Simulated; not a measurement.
# Fe2Se8P2, PBE: a self-consistent calculation at fixed positions

Program: an electronic-structure code (development build), plane waves with its own PAW datasets. The cell is a known structure type with other elements put in, then strained and with its atoms displaced. It was generated, and needn't be a real material.

## Input

Lengths are in Å, energies in eV and positions fractional. Keys for the starting density, mixing and convergence are left out.

```yaml
crystal:
  lattice:
    - [5.594209, 3.722989, 0.102162]
    - [5.655899, -3.815439, 0.043604]
    - [0.126169, -0.051252, -6.544316]
  atoms:
    - { symbol: Fe, position: [0.513268, 0.488415, 0.993403] }
    - { symbol: Se, position: [0.88447, 0.38599, 0.883868] }
    - { symbol: Se, position: [0.611261, 0.134856, 0.144369] }
    - { symbol: Se, position: [0.397517, 0.848497, 0.827305] }
    - { symbol: Se, position: [0.170209, 0.630813, 0.186346] }
    - { symbol: Se, position: [0.653218, 0.58579, 0.311963] }
    - { symbol: Se, position: [0.390641, 0.328942, 0.690212] }
    - { symbol: Fe, position: [0.023124, 0.973364, 0.992469] }
    - { symbol: P, position: [0.56358, 0.025975, 0.836919] }
    - { symbol: P, position: [0.971586, 0.46003, 0.132306] }
    - { symbol: Se, position: [0.108481, 0.168782, 0.281994] }
    - { symbol: Se, position: [0.85357, 0.879537, 0.705953] }
kpoints:
  mp_grid: { grid: [3, 3, 3], shift: [0.5, 0.5, 0.0] }
magnetization:
  spin_polarized: false
scf:
  occupations: { method: fermi_dirac }
  lower_state_search: "off"
hamiltonian:
  pseudopotentials: { kind: paw }
  xc: pbe
basis:
  ecutwfc: 420
```

## Result

- Free energy: -54221.9293 eV per cell, -4518.4941 eV per atom (its zero depends on the PAW datasets)
- Energy extrapolated to zero smearing: -54221.7578 eV per cell
- Valence electrons: 170
- k-points at the start of the run: 14
- Spin: not polarised

Electrons near each atom are the smooth valence density's integral over a sphere (radii in Å: Fe 1.40, Se 1.40, P 1.39). The spheres may overlap, only waves up to 11 Å⁻¹ are summed, and the values aren't ionic charges.

| Atom | Electrons |
|---|---|
| Fe 1 | 15.77 |
| Se 2 | 15.55 |
| Se 3 | 15.05 |
| Se 4 | 15.46 |
| Se 5 | 15.23 |
| Se 6 | 14.97 |
| Se 7 | 15.09 |
| Fe 8 | 15.54 |
| P 9 | 5.97 |
| P 10 | 6.06 |
| Se 11 | 15.20 |
| Se 12 | 15.29 |

Long-wave Fourier components of the smooth valence density, as its integral over the cell times exp(-iG·r), in electrons:

| h k l | d, Å | Re | Im |
|---|---|---|---|
| 0 0 1 | 6.545 | 48.6 | -0.70 |
| 0 1 0 | 6.309 | -4.58 | -6.23 |
| 1 0 0 | 6.215 | -4.22 | 3.95 |
| 1 1 0 | 5.625 | 19.3 | -0.15 |
| 0 1 1 | 4.580 | -5.66 | 12.3 |
| 1 0 -1 | 4.528 | 5.29 | 11.5 |
| 0 1 -1 | 4.505 | 5.90 | -15.6 |
| 1 0 1 | 4.486 | -2.26 | -8.66 |
| 1 1 1 | 4.279 | 15.9 | -9.04 |
| 1 1 -1 | 4.253 | 34.7 | 2.14 |
| 1 -1 0 | 3.768 | 18.0 | -3.52 |
| 1 2 0 | 3.379 | -2.47 | 21.0 |
| 2 1 0 | 3.336 | 2.26 | -12.3 |
| 1 -1 -1 | 3.288 | -17.5 | -4.96 |

This state isn't known to be the ground state.
